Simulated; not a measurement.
# ScGaNi2, PBE: a self-consistent calculation at fixed positions

Program: an electronic-structure code (development build), plane waves with its own PAW datasets. The cell is a known structure type with other elements put in, at an estimated volume, with no exact symmetry. It was generated, and needn't be a real material.

## Input

Lengths are in Å, energies in eV and positions fractional. Keys for the starting density, mixing and convergence are left out.

```yaml
crystal:
  lattice:
    - [-0.073841, 3.072177, 3.103598]
    - [2.969931, -0.015327, 3.045083]
    - [2.936292, 2.980024, 0.018312]
  atoms:
    - { symbol: Sc, position: [0.426791, 0.46086, 0.654779] }
    - { symbol: Ga, position: [0.919544, 0.059086, 0.988433] }
    - { symbol: Ni, position: [0.181157, 0.191128, 0.318947], spin: 1.23, spin_axis: [0.62892, -0.66478, -0.40315] }
    - { symbol: Ni, position: [0.731308, 0.788281, 0.677742], spin: 1.23, spin_axis: [-0.61182, -0.74314, 0.27095] }
kpoints:
  mp_grid: { grid: [5, 5, 5], shift: [0.0, 0.0, 0.0] }
magnetization:
  noncollinear: true
  spin_orbit: false
scf:
  occupations: { method: methfessel_paxton, width: 0.111 }
hamiltonian:
  pseudopotentials: { kind: paw }
  xc: pbe
basis:
  ecutwfc: 420
```

## Result

The moments were held by a constraint that the input above leaves out: spin_locking {"lock_directions": true}.

- Free energy: -17599.1672 eV per cell, -4399.7918 eV per atom (its zero depends on the PAW datasets)
- Energy extrapolated to zero smearing: -17599.1663 eV per cell
- Valence electrons: 60
- k-points at the start of the run: 63
- Spin: spinor wavefunctions, with every site's spin moment under 0.01 μB

Electrons near each atom are the smooth valence density's integral over a sphere (radii in Å: Sc 1.40, Ga 1.40, Ni 1.38). The spheres may overlap, only waves up to 11 Å⁻¹ are summed, and the values aren't ionic charges.

| Atom | Electrons |
|---|---|
| Sc 1 | 10.04 |
| Ga 2 | 12.43 |
| Ni 3 | 17.86 |
| Ni 4 | 17.83 |

Long-wave Fourier components of the smooth valence density, as the integral over the cell of the density times exp(-iG·r), in electrons:

| h k l | d, Å | Re | Im |
|---|---|---|---|
| 1 0 0 | 3.584 | 6.60 | 2.84 |
| 0 1 0 | 3.494 | 11.0 | -4.75 |
| 1 1 1 | 3.468 | 2.18 | 3.71 |
| 0 0 1 | 3.442 | -6.72 | 6.47 |
| 1 1 0 | 3.064 | -9.20 | -2.78 |
| 1 0 1 | 3.032 | -12.0 | -5.57 |
| 0 1 1 | 2.988 | -13.5 | -8.94 |
| 2 1 1 | 2.182 | 27.9 | 18.6 |
| 1 -1 0 | 2.167 | 30.7 | 11.2 |
| 1 0 -1 | 2.153 | 24.9 | 12.3 |
| 0 1 -1 | 2.129 | 24.1 | 1.89 |
| 1 2 1 | 2.126 | 30.6 | 7.12 |
| 1 1 2 | 2.091 | 26.7 | 4.83 |
| 2 1 0 | 1.867 | -5.59 | -6.12 |
